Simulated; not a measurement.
# Si2Ni2Np, r2SCAN: a self-consistent calculation at fixed positions

Program: an electronic-structure code (development build), plane waves with its own PAW datasets. The cell is a known structure type with other elements put in, at an estimated volume. It was generated, and needn't be a real material.

## Input

Lengths are in Å, energies in eV and positions fractional. Keys for the starting density, mixing and convergence are left out.

```yaml
crystal:
  lattice:
    - [0.0, 4.07073, 0.0]
    - [4.07073, 0.0, 0.0]
    - [2.035365, 2.035365, -4.697186]
  atoms:
    - { symbol: Si, position: [0.378, 0.378, 0.244] }
    - { symbol: Si, position: [0.622, 0.622, 0.756] }
    - { symbol: Ni, position: [0.75, 0.25, 0.5] }
    - { symbol: Ni, position: [0.25, 0.75, 0.5] }
    - { symbol: Np, position: [0.0, 0.0, 0.0] }
kpoints:
  mp_grid: { grid: [5, 5, 4], shift: [0.5, 0.5, 0.5] }
magnetization:
  spin_polarized: false
scf:
  occupations: { method: fermi_dirac, width: 0.0804 }
  lower_state_search: standard
hamiltonian:
  pseudopotentials: { kind: paw }
  xc: r2scan
basis:
  ecutwfc: 500
```

## Result

- Free energy: -27542.4761 eV per cell, -5508.4952 eV per atom (its zero depends on the PAW datasets)
- Energy extrapolated to zero smearing: -27542.3928 eV per cell
- Valence electrons: 59
- k-points at the start of the run: 30
- Spin: not polarised

Electrons near each atom are the smooth valence density's integral over a sphere (radii in Å: Si 1.40, Ni 1.38, Np 1.40). The spheres may overlap, only waves up to 11 Å⁻¹ are summed, and the values aren't ionic charges.

| Atom | Electrons |
|---|---|
| Si 1 | 3.70 |
| Si 2 | 3.70 |
| Ni 3 | 17.92 |
| Ni 4 | 17.92 |
| Np 5 | 11.99 |

Long-wave Fourier components of the smooth valence density, as the integral over the cell of the density times exp(-iG·r), in electrons:

| h k l | d, Å | Re | Im |
|---|---|---|---|
| 0 0 1 | 4.697 | -21.4 | 0.00 |
| 0 1 0 | 3.735 | 5.86 | 0.00 |
| 0 1 1 | 3.735 | 5.86 | 0.00 |
| 1 0 0 | 3.735 | 5.86 | 0.00 |
| 1 0 1 | 3.735 | 5.86 | 0.00 |
| 1 1 1 | 2.878 | -18.9 | 0.00 |
| 1 -1 0 | 2.878 | -18.9 | 0.00 |
| 0 1 2 | 2.482 | 5.32 | 0.00 |
| 0 1 -1 | 2.482 | 5.32 | 0.00 |
| 1 0 2 | 2.482 | 5.32 | 0.00 |
| 1 0 -1 | 2.482 | 5.32 | 0.00 |
| 1 1 0 | 2.454 | 29.0 | 0.00 |
| 1 1 2 | 2.454 | 29.0 | 0.00 |
| 1 -1 1 | 2.454 | 29.0 | 0.00 |

This state isn't known to be the ground state. Spin polarisation was switched off, and a magnetic state may lie much lower.
